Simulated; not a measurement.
# CrRbF6, a composed functional: a self-consistent calculation at fixed positions

Program: an electronic-structure code (development build), plane waves with its own PAW datasets. The cell is a crystal's, with a point defect. It was generated, and needn't be a real material.

## Input

Lengths are in Å, energies in eV and positions fractional. Keys for the starting density, mixing and convergence are left out.

```yaml
crystal:
  lattice:
    - [-0.046198, 4.283767, 4.35051]
    - [4.191483, 0.051681, 4.252631]
    - [4.335493, 4.329898, -0.092329]
  atoms:
    - { symbol: Cr, position: [0.989553, 0.993589, 0.984228] }
    - { symbol: Rb, position: [0.23513, 0.283312, 0.245675] }
    - { symbol: F, position: [0.802332, 0.164679, 0.235331] }
    - { symbol: F, position: [0.18757, 0.8316, 0.169213] }
    - { symbol: F, position: [0.207363, 0.833914, 0.795914] }
    - { symbol: F, position: [0.77009, 0.209606, 0.781558] }
    - { symbol: F, position: [0.196459, 0.207963, 0.809345] }
    - { symbol: F, position: [0.810065, 0.730519, 0.215416] }
kpoints:
  mp_grid: { grid: [4, 4, 4], shift: [0.5, 0.5, 0.0] }
magnetization:
  spin_polarized: false
scf:
  occupations: { method: fermi_dirac, width: 0.0227 }
  lower_state_search: "off"
hamiltonian:
  pseudopotentials: { kind: paw }
  xc: { exchange: r2scan, correlation: pbe }
basis:
  ecutwfc: 500
```

## Result

- Free energy: -11519.8682 eV per cell, -1439.9835 eV per atom (its zero depends on the PAW datasets)
- Energy extrapolated to zero smearing: -11519.8494 eV per cell
- Valence electrons: 65
- k-points at the start of the run: 32
- Spin: not polarised

Electrons near each atom are the smooth valence density's integral over a sphere (radii in Å: Cr 1.40, Rb 1.40, F 0.96). The spheres may overlap, only waves up to 11 Å⁻¹ are summed, and the values aren't ionic charges.

| Atom | Electrons |
|---|---|
| Cr 1 | 16.95 |
| Rb 2 | 7.47 |
| F 3 | 6.71 |
| F 4 | 6.83 |
| F 5 | 6.93 |
| F 6 | 6.71 |
| F 7 | 6.73 |
| F 8 | 6.69 |

Long-wave Fourier components of the smooth valence density, as its integral over the cell times exp(-iG·r), in electrons:

| h k l | d, Å | Re | Im |
|---|---|---|---|
| 0 0 1 | 5.079 | 22.2 | -5.33 |
| 1 0 0 | 5.006 | 23.6 | -5.24 |
| 1 1 1 | 4.937 | 21.5 | 8.51 |
| 0 1 0 | 4.857 | 22.1 | -6.30 |
| 1 1 0 | 4.345 | 18.1 | -0.39 |
| 0 1 1 | 4.283 | 20.4 | 5.12 |
| 1 0 1 | 4.280 | 19.8 | -4.70 |
| 1 0 -1 | 3.119 | 6.08 | -1.43 |
| 1 1 2 | 3.063 | 6.45 | 1.77 |
| 2 1 1 | 3.052 | 4.78 | -2.77 |
| 0 1 -1 | 3.046 | 5.69 | -0.94 |
| 1 -1 0 | 2.993 | 7.50 | -2.76 |
| 1 2 1 | 2.985 | 6.96 | -1.08 |
| 1 1 -1 | 2.649 | 5.41 | -5.79 |

This state isn't known to be the ground state.
